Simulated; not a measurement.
# Gd2Ru4Si2C2, r2SCAN: a self-consistent calculation at fixed positions

Program: an electronic-structure code (development build), plane waves with its own PAW datasets. The cell matches entry 4001092 of the Crystallography Open Database, at 0.985 times its volume per atom.

## Input

Lengths are in Å, energies in eV and positions fractional. Keys for the starting density, mixing and convergence are left out.

```yaml
crystal:
  lattice:
    - [1.90564107, 5.50745196, 0.0]
    - [1.90564107, -5.50745196, 0.0]
    - [0.0, 0.0, -7.12202253]
  atoms:
    - { symbol: Gd, position: [0.04809, 0.95191, 0.75] }
    - { symbol: Gd, position: [0.95191, 0.04809, 0.25] }
    - { symbol: Ru, position: [0.66488, 0.33512, 0.44238] }
    - { symbol: Ru, position: [0.33512, 0.66488, 0.94238] }
    - { symbol: Ru, position: [0.33512, 0.66488, 0.55762] }
    - { symbol: Ru, position: [0.66488, 0.33512, 0.05762] }
    - { symbol: Si, position: [0.76927, 0.23073, 0.75] }
    - { symbol: Si, position: [0.23073, 0.76927, 0.25] }
    - { symbol: C, position: [0.5, 0.5, 0.0] }
    - { symbol: C, position: [0.5, 0.5, 0.5] }
kpoints:
  mp_grid: { grid: [5, 5, 3], shift: [0.5, 0.5, 0.5] }
magnetization:
  spin_polarized: false
scf:
  occupations: { method: fermi_dirac }
  lower_state_search: standard
hamiltonian:
  pseudopotentials: { kind: paw }
  xc: r2scan
basis:
  ecutwfc: 500
```

## Result

- Free energy: -44027.0443 eV per cell, -4402.7044 eV per atom (its zero depends on the PAW datasets)
- Energy extrapolated to zero smearing: -44026.8344 eV per cell
- Valence electrons: 116
- k-points at the start of the run: 18
- Spin: not polarised

Electrons near each atom are the smooth valence density's integral over a sphere (radii in Å: Gd 1.40, Ru 1.40, Si 1.40, C 1.06). The spheres may overlap, only waves up to 11 Å⁻¹ are summed, and the values aren't ionic charges.

| Atom | Electrons |
|---|---|
| Gd 1 | 15.88 |
| Gd 2 | 15.88 |
| Ru 3 | 15.66 |
| Ru 4 | 15.66 |
| Ru 5 | 15.66 |
| Ru 6 | 15.66 |
| Si 7 | 3.97 |
| Si 8 | 3.97 |
| C 9 | 4.07 |
| C 10 | 4.07 |

Long-wave Fourier components of the smooth valence density, as its integral over the cell times exp(-iG·r), in electrons:

| h k l | d, Å | Re | Im |
|---|---|---|---|
| 1 -1 0 | 5.508 | -0.23 | 0.00 |
| 1 -1 1 | 4.357 | -1.22 | 0.00 |
| 1 -1 -1 | 4.357 | 1.22 | 0.00 |
| 0 1 0 | 3.602 | -4.85 | 0.00 |
| 1 0 0 | 3.602 | -4.85 | 0.00 |
| 0 0 2 | 3.561 | 11.4 | 0.00 |
| 0 1 1 | 3.214 | -16.4 | 0.00 |
| 0 1 -1 | 3.214 | 16.4 | 0.00 |
| 1 0 1 | 3.214 | 16.4 | 0.00 |
| 1 0 -1 | 3.214 | -16.4 | 0.00 |
| 1 -1 2 | 2.990 | -24.4 | 0.00 |
| 1 -1 -2 | 2.990 | -24.4 | 0.00 |
| 2 -2 0 | 2.754 | -6.77 | 0.00 |
| 1 -2 0 | 2.644 | 41.0 | 0.00 |

This state isn't known to be the ground state.
